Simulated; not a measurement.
# Co2Sb2S2, r2SCAN with spin-orbit coupling: a self-consistent calculation at fixed positions

Program: an electronic-structure code (development build), plane waves with its own PAW datasets. The cell matches entry 9004093 of the Crystallography Open Database, at 0.971 times its volume per atom.

## Input

Lengths are in Å, energies in eV and positions fractional. Keys for the starting density, mixing and convergence are left out.

```yaml
crystal:
  lattice:
    - [4.824838, 0.0, 0.0]
    - [0.0, 5.794162, 0.0]
    - [0.0, 0.0, 3.572341]
  atoms:
    - { symbol: Co, position: [0.2806, 0.0, 0.0], spin: 3, spin_axis: [0.0, 0.0, 1.0] }
    - { symbol: Co, position: [0.7194, 0.5, 0.5], spin: 3, spin_axis: [0.0, 0.0, 1.0] }
    - { symbol: Sb, position: [0.0412, 0.374, 0.0] }
    - { symbol: Sb, position: [0.9588, 0.874, 0.5] }
    - { symbol: S, position: [0.454, 0.6337, 0.0] }
    - { symbol: S, position: [0.546, 0.1337, 0.5] }
kpoints:
  mp_grid: { grid: [4, 3, 5], shift: [0.0, 0.5, 0.0] }
magnetization:
  noncollinear: true
  spin_orbit: true
scf:
  occupations: { method: fermi_dirac, width: 0.1429 }
hamiltonian:
  pseudopotentials: { kind: paw_fr }
  xc: r2scan
basis:
  ecutwfc: 500
```

## Result

- Free energy: -25050.1727 eV per cell, -4175.0288 eV per atom (its zero depends on the PAW datasets)
- Energy extrapolated to zero smearing: -25050.1412 eV per cell
- Valence electrons: 76
- k-points at the start of the run: 24
- Spin: spinor wavefunctions, with every site's spin moment under 0.01 μB

Electrons near each atom are the smooth valence density's integral over a sphere (radii in Å: Co 1.39, Sb 1.40, S 1.32). The spheres may overlap, only waves up to 11 Å⁻¹ are summed, and the values aren't ionic charges.

| Atom | Electrons |
|---|---|
| Co 1 | 17.19 |
| Co 2 | 17.19 |
| Sb 3 | 13.30 |
| Sb 4 | 13.30 |
| S 5 | 5.51 |
| S 6 | 5.51 |

Long-wave Fourier components of the smooth valence density, as its integral over the cell times exp(-iG·r), in electrons:

| h k l | d, Å | Re | Im |
|---|---|---|---|
| 1 0 0 | 4.825 | 8.88 | 0.00 |
| 1 1 0 | 3.708 | -2.30 | -22.3 |
| 1 -1 0 | 3.708 | 2.30 | -22.3 |
| 0 1 1 | 3.041 | 9.38 | -8.82 |
| 0 1 -1 | 3.041 | 9.38 | -8.82 |
| 0 2 0 | 2.897 | 24.1 | 12.3 |
| 1 0 1 | 2.871 | 0.00 | -30.1 |
| 1 0 -1 | 2.871 | 0.00 | -30.1 |
| 1 1 1 | 2.572 | -12.4 | -13.3 |
| 1 1 -1 | 2.572 | -12.4 | -13.3 |
| 1 -1 1 | 2.572 | -12.4 | 13.3 |
| 1 -1 -1 | 2.572 | -12.4 | 13.3 |
| 1 2 0 | 2.484 | -4.03 | 17.8 |
| 1 -2 0 | 2.484 | -4.03 | -17.8 |

This state isn't known to be the ground state.
